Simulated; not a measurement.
# O6Sm3LuBa2, r2SCAN: a self-consistent calculation at fixed positions

Program: an electronic-structure code (development build), plane waves with its own PAW datasets. The cell is a known structure type with other elements put in, then strained and with its atoms displaced. It was generated, and needn't be a real material.

## Input

Lengths are in Å, energies in eV and positions fractional. Keys for the starting density, mixing and convergence are left out.

```yaml
crystal:
  lattice:
    - [4.383705, -0.095695, -0.032993]
    - [-0.095695, 4.292686, -0.009127]
    - [-0.101738, -0.028146, 12.880414]
  atoms:
    - { symbol: O, position: [0.971975, 0.079565, 0.16528] }
    - { symbol: O, position: [0.006281, 0.038127, 0.843825] }
    - { symbol: Sm, position: [0.978049, 0.957251, 0.373136] }
    - { symbol: Sm, position: [0.038548, 0.992438, 0.636348] }
    - { symbol: Lu, position: [0.499643, 0.537873, 0.499612] }
    - { symbol: Ba, position: [0.518423, 0.497365, 0.208423] }
    - { symbol: Ba, position: [0.506486, 0.490657, 0.80267] }
    - { symbol: Sm, position: [0.008852, 0.992185, 0.008317] }
    - { symbol: O, position: [0.976344, 0.463382, 0.386298] }
    - { symbol: O, position: [0.467393, 0.035363, 0.38393] }
    - { symbol: O, position: [0.97518, 0.500182, 0.615949] }
    - { symbol: O, position: [0.501665, 0.013143, 0.613133] }
kpoints:
  mp_grid: { grid: [4, 4, 2], shift: [0.0, 0.0, 0.0] }
magnetization:
  spin_polarized: false
scf:
  occupations: { method: fermi_dirac }
  lower_state_search: standard
hamiltonian:
  pseudopotentials: { kind: paw }
  xc: r2scan
basis:
  ecutwfc: 500
```

## Result

- Free energy: -54858.7273 eV per cell, -4571.5606 eV per atom (its zero depends on the PAW datasets)
- Energy extrapolated to zero smearing: -54858.5068 eV per cell
- Valence electrons: 129
- k-points at the start of the run: 20
- Spin: not polarised

Electrons near each atom are the smooth valence density's integral over a sphere (radii in Å: O 0.95, Sm 1.40, Lu 1.40, Ba 1.40). The spheres may overlap, only waves up to 11 Å⁻¹ are summed, and the values aren't ionic charges.

| Atom | Electrons |
|---|---|
| O 1 | 5.65 |
| O 2 | 5.62 |
| Sm 3 | 14.13 |
| Sm 4 | 14.14 |
| Lu 5 | 22.69 |
| Ba 6 | 7.34 |
| Ba 7 | 7.32 |
| Sm 8 | 13.93 |
| O 9 | 5.73 |
| O 10 | 5.71 |
| O 11 | 5.71 |
| O 12 | 5.72 |

Long-wave Fourier components of the smooth valence density, as its integral over the cell times exp(-iG·r), in electrons:

| h k l | d, Å | Re | Im |
|---|---|---|---|
| 0 0 1 | 12.879 | -35.8 | -0.64 |
| 0 0 2 | 6.440 | 19.5 | -0.02 |
| 1 0 0 | 4.380 | 13.3 | 0.39 |
| 0 0 3 | 4.293 | 1.95 | -1.69 |
| 0 1 0 | 4.290 | 13.1 | 1.77 |
| 1 0 -1 | 4.167 | 14.8 | 0.43 |
| 1 0 1 | 4.127 | 22.2 | 0.06 |
| 0 1 -1 | 4.076 | 18.0 | -7.06 |
| 0 1 1 | 4.064 | 17.1 | -6.14 |
| 1 0 -2 | 3.648 | -5.58 | -0.17 |
| 1 0 2 | 3.596 | -9.05 | -2.18 |
| 0 1 -2 | 3.578 | -5.18 | 7.65 |
| 0 1 2 | 3.562 | -7.74 | 5.29 |
| 0 0 4 | 3.220 | -12.7 | 0.62 |

This state isn't known to be the ground state.
